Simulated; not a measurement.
# Eu4Se8Ge2, PBE: a self-consistent calculation at fixed positions

Program: an electronic-structure code (development build), plane waves with its own PAW datasets. The cell matches entry 7222580 of the Crystallography Open Database, at 0.998 times its volume per atom.

## Input

Lengths are in Å, energies in eV and positions fractional. Keys for the starting density, mixing and convergence are left out.

```yaml
crystal:
  lattice:
    - [6.96069, 0.0, 0.0]
    - [0.0, 7.051343, 0.0]
    - [-2.611176, 0.0, 7.979472]
  atoms:
    - { symbol: Eu, position: [0.72384, 0.2231, 0.05514] }
    - { symbol: Eu, position: [0.27616, 0.7231, 0.94486] }
    - { symbol: Eu, position: [0.75544, 0.2138, 0.56422] }
    - { symbol: Eu, position: [0.24456, 0.7138, 0.43578] }
    - { symbol: Se, position: [0.0807, 0.2748, 0.382] }
    - { symbol: Se, position: [0.9193, 0.7748, 0.618] }
    - { symbol: Se, position: [0.0895, 0.2885, 0.9136] }
    - { symbol: Se, position: [0.9105, 0.7885, 0.0864] }
    - { symbol: Se, position: [0.5175, 0.491, 0.2636] }
    - { symbol: Se, position: [0.4825, 0.991, 0.7364] }
    - { symbol: Ge, position: [0.2725, 0.25, 0.1968] }
    - { symbol: Ge, position: [0.7275, 0.75, 0.8032] }
    - { symbol: Se, position: [0.4795, 0.9801, 0.2524] }
    - { symbol: Se, position: [0.5205, 0.4801, 0.7476] }
kpoints:
  mp_grid: { grid: [3, 3, 3], shift: [0.0, 0.0, 0.0] }
magnetization:
  spin_polarized: false
scf:
  occupations: { method: fermi_dirac }
  lower_state_search: "off"
hamiltonian:
  pseudopotentials: { kind: paw }
  xc: pbe
basis:
  ecutwfc: 420
```

## Result

- Free energy: -87398.0906 eV per cell, -6242.7208 eV per atom (its zero depends on the PAW datasets)
- Energy extrapolated to zero smearing: -87396.2555 eV per cell
- Valence electrons: 224
- k-points at the start of the run: 10
- Spin: not polarised

Electrons near each atom are the smooth valence density's integral over a sphere (radii in Å: Eu 1.40, Se 1.40, Ge 1.40). The spheres may overlap, only waves up to 11 Å⁻¹ are summed, and the values aren't ionic charges.

| Atom | Electrons |
|---|---|
| Eu 1 | 14.71 |
| Eu 2 | 14.71 |
| Eu 3 | 14.72 |
| Eu 4 | 14.72 |
| Se 5 | 15.08 |
| Se 6 | 15.08 |
| Se 7 | 15.04 |
| Se 8 | 15.04 |
| Se 9 | 15.09 |
| Se 10 | 15.09 |
| Ge 11 | 13.24 |
| Ge 12 | 13.24 |
| Se 13 | 15.09 |
| Se 14 | 15.09 |

Long-wave Fourier components of the smooth valence density, as its integral over the cell times exp(-iG·r), in electrons:

| h k l | d, Å | Re | Im |
|---|---|---|---|
| 0 0 1 | 7.979 | 9.79 | 0.00 |
| 1 0 0 | 6.615 | -15.1 | 0.00 |
| 1 0 -1 | 6.112 | 25.8 | 0.00 |
| 0 1 1 | 5.284 | -24.2 | 0.41 |
| 0 1 -1 | 5.284 | 24.2 | -0.41 |
| 1 1 0 | 4.825 | 1.06 | 9.35 |
| 1 -1 0 | 4.825 | -1.06 | 9.35 |
| 1 1 -1 | 4.618 | -8.09 | 0.56 |
| 1 -1 -1 | 4.618 | 8.09 | 0.56 |
| 1 0 1 | 4.457 | -25.5 | 0.00 |
| 1 0 -2 | 4.013 | 19.7 | 0.00 |
| 0 0 2 | 3.990 | -19.0 | 0.00 |
| 1 1 1 | 3.768 | -9.97 | 0.33 |
| 1 -1 1 | 3.768 | 9.97 | 0.33 |

This state isn't known to be the ground state.
